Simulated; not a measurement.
# O9C3Ca2Na2, PBE: a self-consistent calculation at fixed positions

Program: an electronic-structure code (development build), plane waves with its own PAW datasets. The cell is strained, with displaced atoms. It was generated, and needn't be a real material.

## Input

Lengths are in Å, energies in eV and positions fractional. Keys for the starting density, mixing and convergence are left out.

```yaml
crystal:
  lattice:
    - [-4.917175, 0.027137, 0.0935]
    - [-0.036809, -5.179243, 3.535635]
    - [-0.097218, 5.189809, 3.552043]
  atoms:
    - { symbol: O, position: [0.519561, 0.879615, 0.260073] }
    - { symbol: O, position: [0.515551, 0.277216, 0.876812] }
    - { symbol: O, position: [0.26033, 0.874872, 0.568078] }
    - { symbol: O, position: [0.735066, 0.553833, 0.854516] }
    - { symbol: O, position: [0.734755, 0.880913, 0.566496] }
    - { symbol: O, position: [0.281621, 0.560866, 0.877245] }
    - { symbol: C, position: [0.495601, 0.873254, 0.460947] }
    - { symbol: C, position: [0.512916, 0.47745, 0.875288] }
    - { symbol: O, position: [0.996591, 0.049711, 0.055881] }
    - { symbol: O, position: [0.988019, 0.204967, 0.418097] }
    - { symbol: O, position: [0.008087, 0.409958, 0.219389] }
    - { symbol: C, position: [0.019526, 0.230714, 0.224245] }
    - { symbol: Ca, position: [0.006611, 0.220175, 0.77009] }
    - { symbol: Ca, position: [0.0045, 0.776393, 0.209665] }
    - { symbol: Na, position: [0.509485, 0.9279, 0.946876] }
    - { symbol: Na, position: [0.005975, 0.607453, 0.626905] }
kpoints:
  mp_grid: { grid: [4, 3, 3], shift: [0.5, 0.0, 0.0] }
magnetization:
  spin_polarized: false
scf:
  occupations: { method: fermi_dirac }
  lower_state_search: "off"
hamiltonian:
  pseudopotentials: { kind: paw }
  xc: pbe
basis:
  ecutwfc: 420
```

## Result

- Free energy: -12474.6572 eV per cell, -779.6661 eV per atom (its zero depends on the PAW datasets)
- Energy extrapolated to zero smearing: -12474.6572 eV per cell
- Valence electrons: 104
- k-points at the start of the run: 18
- Spin: not polarised

Electrons near each atom are the smooth valence density's integral over a sphere (radii in Å: O 0.95, C 1.06, Ca 1.40, Na 1.40). The spheres may overlap, only waves up to 11 Å⁻¹ are summed, and the values aren't ionic charges.

| Atom | Electrons |
|---|---|
| O 1 | 5.99 |
| O 2 | 6.03 |
| O 3 | 5.94 |
| O 4 | 6.13 |
| O 5 | 5.89 |
| O 6 | 6.09 |
| C 7 | 5.62 |
| C 8 | 6.58 |
| O 9 | 6.08 |
| O 10 | 6.02 |
| O 11 | 6.25 |
| C 12 | 6.86 |
| Ca 13 | 8.66 |
| Ca 14 | 8.62 |
| Na 15 | 8.48 |
| Na 16 | 8.72 |

Long-wave Fourier components of the smooth valence density, as the integral over the cell of the density times exp(-iG·r), in electrons:

| h k l | d, Å | Re | Im |
|---|---|---|---|
| 0 0 1 | 5.857 | 7.08 | 8.11 |
| 0 1 0 | 5.842 | 6.27 | 7.18 |
| 0 1 -1 | 5.184 | -8.80 | 3.81 |
| 1 0 0 | 4.914 | 15.5 | 1.00 |
| 1 0 1 | 3.836 | -11.3 | -9.70 |
| 1 1 0 | 3.808 | -8.56 | -10.2 |
| 1 -1 0 | 3.715 | -9.19 | 12.1 |
| 1 0 -1 | 3.697 | -10.1 | 9.83 |
| 1 -1 1 | 3.587 | 11.8 | -0.11 |
| 1 1 -1 | 3.547 | 9.26 | -0.55 |
| 0 1 1 | 3.542 | -1.50 | -17.5 |
| 0 1 -2 | 3.110 | 0.37 | 12.2 |
| 0 2 -1 | 3.103 | -2.41 | -9.37 |
| 0 0 2 | 2.928 | -3.10 | 4.94 |

This state isn't known to be the ground state.
